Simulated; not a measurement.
# Cu4S6Sn2Se, a composed functional: a self-consistent calculation at fixed positions

Program: an electronic-structure code (development build), plane waves with its own PAW datasets. The cell is a crystal's, with a point defect. It was generated, and needn't be a real material.

## Input

Lengths are in Å, energies in eV and positions fractional. Keys for the starting density, mixing and convergence are left out.

```yaml
crystal:
  lattice:
    - [6.852154, -0.057146, -0.031044]
    - [3.475625, -5.92364, -0.023121]
    - [2.308333, -0.027289, -6.416664]
  atoms:
    - { symbol: Cu, position: [0.229428, 0.475599, 0.551719] }
    - { symbol: Cu, position: [0.69773, 0.53218, 0.99448] }
    - { symbol: Cu, position: [0.459913, 0.179213, 0.993705] }
    - { symbol: Cu, position: [0.564439, 0.814287, 0.520192] }
    - { symbol: S, position: [0.773009, 0.154959, 0.894156] }
    - { symbol: S, position: [0.919717, 0.859393, 0.403576] }
    - { symbol: S, position: [0.592557, 0.540584, 0.380018] }
    - { symbol: S, position: [0.134197, 0.466133, 0.846931] }
    - { symbol: S, position: [0.471062, 0.815265, 0.855198] }
    - { symbol: S, position: [0.307464, 0.162328, 0.355501] }
    - { symbol: Sn, position: [0.103198, 0.819007, 0.00776] }
    - { symbol: Sn, position: [0.898808, 0.178034, 0.505258] }
    - { symbol: Se, position: [0.911327, 0.768208, 0.83429] }
kpoints:
  mp_grid: { grid: [3, 3, 3], shift: [0.0, 0.0, 0.5] }
magnetization:
  spin_polarized: false
scf:
  occupations: { method: fermi_dirac }
  lower_state_search: "off"
hamiltonian:
  pseudopotentials: { kind: paw }
  xc: { exchange: r2scan, correlation: pbesol }
basis:
  ecutwfc: 500
```

## Result

- Free energy: -49570.1993 eV per cell, -3813.0923 eV per atom (its zero depends on the PAW datasets)
- Energy extrapolated to zero smearing: -49570.1480 eV per cell
- Valence electrons: 156
- k-points at the start of the run: 14
- Spin: not polarised

Electrons near each atom are the smooth valence density's integral over a sphere (radii in Å: Cu 1.40, S 1.32, Sn 1.40, Se 1.40). The spheres may overlap, only waves up to 11 Å⁻¹ are summed, and the values aren't ionic charges.

| Atom | Electrons |
|---|---|
| Cu 1 | 18.96 |
| Cu 2 | 18.66 |
| Cu 3 | 18.85 |
| Cu 4 | 18.81 |
| S 5 | 5.91 |
| S 6 | 5.46 |
| S 7 | 5.43 |
| S 8 | 6.52 |
| S 9 | 5.68 |
| S 10 | 5.36 |
| Sn 11 | 12.57 |
| Sn 12 | 12.23 |
| Se 13 | 16.23 |

Long-wave Fourier components of the smooth valence density, as its integral over the cell times exp(-iG·r), in electrons:

| h k l | d, Å | Re | Im |
|---|---|---|---|
| 0 0 1 | 6.406 | 7.36 | 22.4 |
| 0 1 0 | 5.894 | -7.63 | 15.6 |
| 1 1 0 | 5.685 | -13.4 | 14.0 |
| 1 0 0 | 5.614 | -8.34 | 9.77 |
| 1 1 1 | 5.089 | -8.99 | -0.31 |
| 1 0 1 | 5.029 | -5.02 | 20.6 |
| 0 1 1 | 4.343 | -10.9 | -5.59 |
| 0 1 -1 | 4.332 | 12.0 | 3.39 |
| 1 1 -1 | 3.727 | 17.9 | 15.1 |
| 1 0 -1 | 3.710 | -0.82 | 4.20 |
| 2 1 1 | 3.377 | -15.2 | -14.9 |
| 1 2 0 | 3.376 | 10.0 | 0.17 |
| 1 -1 0 | 3.332 | 11.2 | -3.85 |
| 1 1 2 | 3.244 | -4.11 | -6.86 |

This state isn't known to be the ground state.
